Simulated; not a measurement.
# ScNi2Sb, a composed functional: a self-consistent calculation at fixed positions

Program: an electronic-structure code (development build), plane waves with its own PAW datasets. The cell is a known structure type with other elements put in, at an estimated volume. It was generated, and needn't be a real material.

## Input

Lengths are in Å, energies in eV and positions fractional. Keys for the starting density, mixing and convergence are left out.

```yaml
crystal:
  lattice:
    - [0.0, 3.199853, 3.199853]
    - [3.199853, 0.0, 3.199853]
    - [3.199853, 3.199853, 0.0]
  atoms:
    - { symbol: Sc, position: [0.5, 0.5, 0.5] }
    - { symbol: Ni, position: [0.25, 0.25, 0.25] }
    - { symbol: Ni, position: [0.75, 0.75, 0.75] }
    - { symbol: Sb, position: [0.0, 0.0, 0.0] }
kpoints:
  mp_grid: { grid: [5, 5, 5], shift: [0.0, 0.0, 0.0] }
magnetization:
  spin_polarized: false
scf:
  occupations: { method: fermi_dirac }
  lower_state_search: "off"
hamiltonian:
  pseudopotentials: { kind: paw }
  xc:
    exchange: { pbe: { weight: 1.0, kappa: 1.199, mu: 0.2641 } }
    correlation: pbe
basis:
  ecutwfc: 420
```

## Result

- Free energy: -20407.5953 eV per cell, -5101.8988 eV per atom (its zero depends on the PAW datasets)
- Energy extrapolated to zero smearing: -20407.5646 eV per cell
- Valence electrons: 62
- k-points at the start of the run: 10
- Spin: not polarised

Electrons near each atom are the smooth valence density's integral over a sphere (radii in Å: Sc 1.40, Ni 1.38, Sb 1.40). The spheres may overlap, only waves up to 11 Å⁻¹ are summed, and the values aren't ionic charges.

| Atom | Electrons |
|---|---|
| Sc 1 | 9.64 |
| Ni 2 | 17.61 |
| Ni 3 | 17.61 |
| Sb 4 | 13.18 |

Long-wave Fourier components of the smooth valence density, as its integral over the cell times exp(-iG·r), in electrons:

| h k l | d, Å | Re | Im |
|---|---|---|---|
| 0 0 1 | 3.695 | 2.91 | 0.00 |
| 0 1 0 | 3.695 | 2.91 | 0.00 |
| 1 0 0 | 3.695 | 2.91 | 0.00 |
| 1 1 1 | 3.695 | 2.91 | 0.00 |
| 0 1 1 | 3.200 | -12.2 | 0.00 |
| 1 0 1 | 3.200 | -12.2 | 0.00 |
| 1 1 0 | 3.200 | -12.2 | 0.00 |
| 0 1 -1 | 2.263 | 34.6 | 0.00 |
| 1 0 -1 | 2.263 | 34.6 | 0.00 |
| 1 1 2 | 2.263 | 34.6 | 0.00 |
| 1 2 1 | 2.263 | 34.6 | 0.00 |
| 1 -1 0 | 2.263 | 34.6 | 0.00 |
| 2 1 1 | 2.263 | 34.6 | 0.00 |
| 0 1 2 | 1.930 | 1.71 | 0.00 |

This state isn't known to be the ground state.
